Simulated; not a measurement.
# Ba3In2Cl2O4, PBE: a self-consistent calculation at fixed positions

Program: an electronic-structure code (development build), plane waves with its own PAW datasets. The cell is a crystal's, with a point defect. It was generated, and needn't be a real material.

## Input

Lengths are in Å, energies in eV and positions fractional. Keys for the starting density, mixing and convergence are left out.

```yaml
crystal:
  lattice:
    - [0.001146, 4.298678, -0.00102]
    - [4.303793, 0.001146, -0.000642]
    - [2.154358, 2.152915, -12.647331]
  atoms:
    - { symbol: Ba, position: [0.49951, 0.491537, 0.011179] }
    - { symbol: Ba, position: [0.332357, 0.337698, 0.316178] }
    - { symbol: Ba, position: [0.670946, 0.68947, 0.682265] }
    - { symbol: In, position: [0.053788, 0.079607, 0.835483] }
    - { symbol: In, position: [0.943778, 0.907496, 0.161143] }
    - { symbol: Cl, position: [0.199034, 0.183358, 0.597023] }
    - { symbol: Cl, position: [0.792976, 0.784191, 0.40136] }
    - { symbol: O, position: [0.598351, 0.085543, 0.808623] }
    - { symbol: O, position: [0.402082, 0.9016, 0.189397] }
    - { symbol: O, position: [0.927601, 0.422527, 0.185494] }
    - { symbol: O, position: [0.000416, 0.010561, 0.994715] }
kpoints:
  mp_grid: { grid: [4, 4, 2], shift: [0.0, 0.0, 0.0] }
magnetization:
  spin_polarized: false
scf:
  occupations: { method: fermi_dirac }
  lower_state_search: "off"
hamiltonian:
  pseudopotentials: { kind: paw }
  xc: pbe
basis:
  ecutwfc: 420
```

## Result

- Free energy: -33484.9794 eV per cell, -3044.0890 eV per atom (its zero depends on the PAW datasets)
- Energy extrapolated to zero smearing: -33484.9642 eV per cell
- Valence electrons: 94
- k-points at the start of the run: 20
- Spin: not polarised

Electrons near each atom are the smooth valence density's integral over a sphere (radii in Å: Ba 1.40, In 1.40, Cl 1.28, O 0.95). The spheres may overlap, only waves up to 11 Å⁻¹ are summed, and the values aren't ionic charges.

| Atom | Electrons |
|---|---|
| Ba 1 | 7.33 |
| Ba 2 | 7.40 |
| Ba 3 | 7.40 |
| In 4 | 11.70 |
| In 5 | 11.70 |
| Cl 6 | 6.24 |
| Cl 7 | 6.24 |
| O 8 | 5.62 |
| O 9 | 5.65 |
| O 10 | 5.65 |
| O 11 | 5.67 |

Long-wave Fourier components of the smooth valence density, as its integral over the cell times exp(-iG·r), in electrons:

| h k l | d, Å | Re | Im |
|---|---|---|---|
| 0 0 1 | 12.646 | 16.3 | -5.81 |
| 0 0 2 | 6.323 | -15.5 | -5.10 |
| 0 1 1 | 4.243 | 17.0 | 5.44 |
| 0 1 0 | 4.243 | 18.4 | -1.40 |
| 1 0 1 | 4.238 | 6.36 | -2.45 |
| 1 0 0 | 4.238 | 11.4 | 2.46 |
| 0 0 3 | 4.215 | -9.73 | 0.56 |
| 0 1 2 | 3.834 | 2.53 | 3.75 |
| 0 1 -1 | 3.833 | 1.13 | -7.94 |
| 1 0 2 | 3.830 | 0.70 | -4.03 |
| 1 0 -1 | 3.829 | 8.58 | 4.06 |
| 0 1 3 | 3.278 | -10.3 | 0.86 |
| 0 1 -2 | 3.277 | -12.6 | -2.38 |
| 1 0 3 | 3.276 | -2.87 | 0.73 |

This state isn't known to be the ground state.
